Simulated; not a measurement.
# Ge4Zr2, PBE: a self-consistent calculation at fixed positions

Program: an electronic-structure code (development build), plane waves with its own PAW datasets. The cell is strained, with displaced atoms. It was generated, and needn't be a real material.

## Input

Lengths are in Å, energies in eV and positions fractional. Keys for the starting density, mixing and convergence are left out.

```yaml
crystal:
  lattice:
    - [3.739131, -0.043613, 0.00384]
    - [1.955743, -7.388971, 0.075949]
    - [-0.003811, 0.037181, -3.860269]
  atoms:
    - { symbol: Ge, position: [0.738147, 0.497806, 0.740884] }
    - { symbol: Ge, position: [0.245553, 0.496615, 0.252754] }
    - { symbol: Zr, position: [0.113643, 0.785013, 0.742657] }
    - { symbol: Zr, position: [0.897809, 0.212044, 0.24475] }
    - { symbol: Ge, position: [0.443444, 0.114218, 0.743961] }
    - { symbol: Ge, position: [0.554401, 0.883936, 0.246194] }
kpoints:
  mp_grid: { grid: [5, 3, 5], shift: [0.0, 0.0, 0.0] }
magnetization:
  spin_polarized: false
scf:
  occupations: { method: fermi_dirac }
  lower_state_search: "off"
hamiltonian:
  pseudopotentials: { kind: paw }
  xc: pbe
basis:
  ecutwfc: 420
```

## Result

- Free energy: -25551.0921 eV per cell, -4258.5154 eV per atom (its zero depends on the PAW datasets)
- Energy extrapolated to zero smearing: -25551.0627 eV per cell
- Valence electrons: 80
- k-points at the start of the run: 38
- Spin: not polarised

Electrons near each atom are the smooth valence density's integral over a sphere (radii in Å: Ge 1.40, Zr 1.40). The spheres may overlap, only waves up to 11 Å⁻¹ are summed, and the values aren't ionic charges.

| Atom | Electrons |
|---|---|
| Ge 1 | 13.11 |
| Ge 2 | 13.11 |
| Zr 3 | 10.16 |
| Zr 4 | 10.17 |
| Ge 5 | 13.17 |
| Ge 6 | 13.17 |

Long-wave Fourier components of the smooth valence density, as its integral over the cell times exp(-iG·r), in electrons:

| h k l | d, Å | Re | Im |
|---|---|---|---|
| 0 1 0 | 7.365 | -1.77 | -0.30 |
| 0 0 1 | 3.860 | -1.08 | -0.03 |
| 0 2 0 | 3.682 | 10.9 | 0.54 |
| 1 1 0 | 3.644 | -8.04 | -0.54 |
| 1 0 0 | 3.603 | -9.32 | -0.57 |
| 0 1 -1 | 3.447 | 0.31 | -0.06 |
| 0 1 1 | 3.391 | 1.11 | -0.12 |
| 1 2 0 | 3.008 | -14.1 | -0.09 |
| 1 -1 0 | 2.941 | -13.6 | 0.25 |
| 0 2 -1 | 2.691 | -14.3 | 0.24 |
| 1 1 -1 | 2.658 | -5.12 | -1.42 |
| 1 1 1 | 2.641 | 5.17 | 1.23 |
| 0 2 1 | 2.639 | 12.9 | 0.48 |
| 1 0 1 | 2.638 | -5.38 | -1.02 |

This state isn't known to be the ground state.
